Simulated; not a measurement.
# Cs2Sm2Cd2Te6, PBE: a self-consistent calculation at fixed positions

Program: an electronic-structure code (development build), plane waves with its own PAW datasets. The cell is a slab in vacuum. It was generated, and needn't be a real material.

## Input

Lengths are in Å, energies in eV and positions fractional. Keys for the starting density, mixing and convergence are left out.

```yaml
crystal:
  lattice:
    - [8.888039, 0.0, 0.0]
    - [0.272966, -11.417059, 0.0]
    - [0.0, 0.0, 13.740237]
  atoms:
    - { symbol: Cs, position: [0.504674, 0.747695, 0.019407] }
    - { symbol: Cs, position: [0.579293, 0.262851, 0.189271] }
    - { symbol: Sm, position: [0.003718, 0.498611, 0.09577] }
    - { symbol: Sm, position: [0.047561, 0.000293, 0.086146] }
    - { symbol: Cd, position: [0.161157, 0.755403, 0.246298] }
    - { symbol: Cd, position: [0.039363, 0.25858, 0.266133] }
    - { symbol: Te, position: [0.921654, 0.728092, 0.116915] }
    - { symbol: Te, position: [0.166866, 0.262376, 0.075694] }
    - { symbol: Te, position: [0.35246, 0.549056, 0.22741] }
    - { symbol: Te, position: [0.868719, 0.057557, 0.288378] }
    - { symbol: Te, position: [0.880202, 0.462663, 0.280198] }
    - { symbol: Te, position: [0.344082, 0.951364, 0.223833] }
kpoints:
  mp_grid: { grid: [2, 2, 1], shift: [0.5, 0.0, 0.0] }
magnetization:
  spin_polarized: false
scf:
  occupations: { method: fermi_dirac }
  lower_state_search: "off"
hamiltonian:
  pseudopotentials: { kind: paw }
  xc: pbe
basis:
  ecutwfc: 420
```

## Result

- Free energy: -86216.4899 eV per cell, -7184.7075 eV per atom (its zero depends on the PAW datasets)
- Energy extrapolated to zero smearing: -86215.5888 eV per cell
- Valence electrons: 186
- k-points at the start of the run: 2
- Spin: not polarised

Electrons near each atom are the smooth valence density's integral over a sphere (radii in Å: Cs 1.40, Sm 1.40, Cd 1.40, Te 1.40). The spheres may overlap, only waves up to 11 Å⁻¹ are summed, and the values aren't ionic charges.

| Atom | Electrons |
|---|---|
| Cs 1 | 6.67 |
| Cs 2 | 6.68 |
| Sm 3 | 13.80 |
| Sm 4 | 13.60 |
| Cd 5 | 18.65 |
| Cd 6 | 18.71 |
| Te 7 | 14.24 |
| Te 8 | 14.16 |
| Te 9 | 14.03 |
| Te 10 | 14.07 |
| Te 11 | 14.18 |
| Te 12 | 14.06 |

Long-wave Fourier components of the smooth valence density, as the integral over the cell of the density times exp(-iG·r), in electrons:

| h k l | d, Å | Re | Im |
|---|---|---|---|
| 0 0 1 | 13.740 | 58.8 | -144 |
| 0 1 0 | 11.417 | -5.08 | -0.02 |
| 1 0 0 | 8.886 | 66.8 | -30.6 |
| 0 1 1 | 8.781 | -5.13 | 12.2 |
| 0 1 -1 | 8.781 | -0.17 | 3.57 |
| 1 0 1 | 7.461 | -2.73 | -67.6 |
| 1 0 -1 | 7.461 | 44.7 | 34.3 |
| 1 1 0 | 7.095 | 4.60 | -19.0 |
| 1 -1 0 | 6.932 | -11.5 | 10.4 |
| 0 0 2 | 6.870 | -66.8 | -51.7 |
| 1 1 1 | 6.304 | -27.7 | -16.4 |
| 1 1 -1 | 6.304 | -4.52 | 10.4 |
| 1 -1 1 | 6.189 | 18.5 | 14.7 |
| 1 -1 -1 | 6.189 | 6.17 | -24.2 |

This state isn't known to be the ground state. Spin polarisation was switched off, and a magnetic state may lie much lower.
